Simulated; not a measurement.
# Rh3Pa, r2SCAN: a self-consistent calculation at fixed positions

Program: an electronic-structure code (development build), plane waves with its own PAW datasets. The cell matches entry 1523566 of the Crystallography Open Database, at 0.979 times its volume per atom.

## Input

Lengths are in Å, energies in eV and positions fractional. Keys for the starting density, mixing and convergence are left out.

```yaml
crystal:
  lattice:
    - [4.00833084, 0.0, 0.0]
    - [0.0, 4.00833084, 0.0]
    - [0.0, 0.0, 4.00833084]
  atoms:
    - { symbol: Rh, position: [0.0, 0.5, 0.5] }
    - { symbol: Rh, position: [0.5, 0.0, 0.5] }
    - { symbol: Rh, position: [0.5, 0.5, 0.0] }
    - { symbol: Pa, position: [0.0, 0.0, 0.0] }
kpoints:
  mp_grid: { grid: [5, 5, 5], shift: [0.5, 0.5, 0.5] }
magnetization:
  spin_polarized: false
scf:
  occupations: { method: fermi_dirac }
  lower_state_search: "off"
hamiltonian:
  pseudopotentials: { kind: paw }
  xc: r2scan
basis:
  ecutwfc: 500
```

## Result

- Free energy: -32907.1333 eV per cell, -8226.7833 eV per atom (its zero depends on the PAW datasets)
- Energy extrapolated to zero smearing: -32907.0814 eV per cell
- Valence electrons: 64
- k-points at the start of the run: 10
- Spin: not polarised

Electrons near each atom are the smooth valence density's integral over a sphere (radii in Å: Rh 1.40, Pa 1.40). The spheres may overlap, only waves up to 11 Å⁻¹ are summed, and the values aren't ionic charges.

| Atom | Electrons |
|---|---|
| Rh 1 | 16.50 |
| Rh 2 | 16.50 |
| Rh 3 | 16.50 |
| Pa 4 | 9.96 |

Long-wave Fourier components of the smooth valence density, as its integral over the cell times exp(-iG·r), in electrons:

| h k l | d, Å | Re | Im |
|---|---|---|---|
| 0 0 1 | 4.008 | -5.91 | 0.00 |
| 0 1 0 | 4.008 | -5.91 | 0.00 |
| 1 0 0 | 4.008 | -5.91 | 0.00 |
| 0 1 1 | 2.834 | -6.05 | 0.00 |
| 0 1 -1 | 2.834 | -6.05 | 0.00 |
| 1 0 1 | 2.834 | -6.05 | 0.00 |
| 1 0 -1 | 2.834 | -6.05 | 0.00 |
| 1 1 0 | 2.834 | -6.05 | 0.00 |
| 1 -1 0 | 2.834 | -6.05 | 0.00 |
| 1 1 1 | 2.314 | 27.0 | 0.00 |
| 1 1 -1 | 2.314 | 27.0 | 0.00 |
| 1 -1 1 | 2.314 | 27.0 | 0.00 |
| 1 -1 -1 | 2.314 | 27.0 | 0.00 |
| 0 0 2 | 2.004 | 21.6 | 0.00 |

This state isn't known to be the ground state.
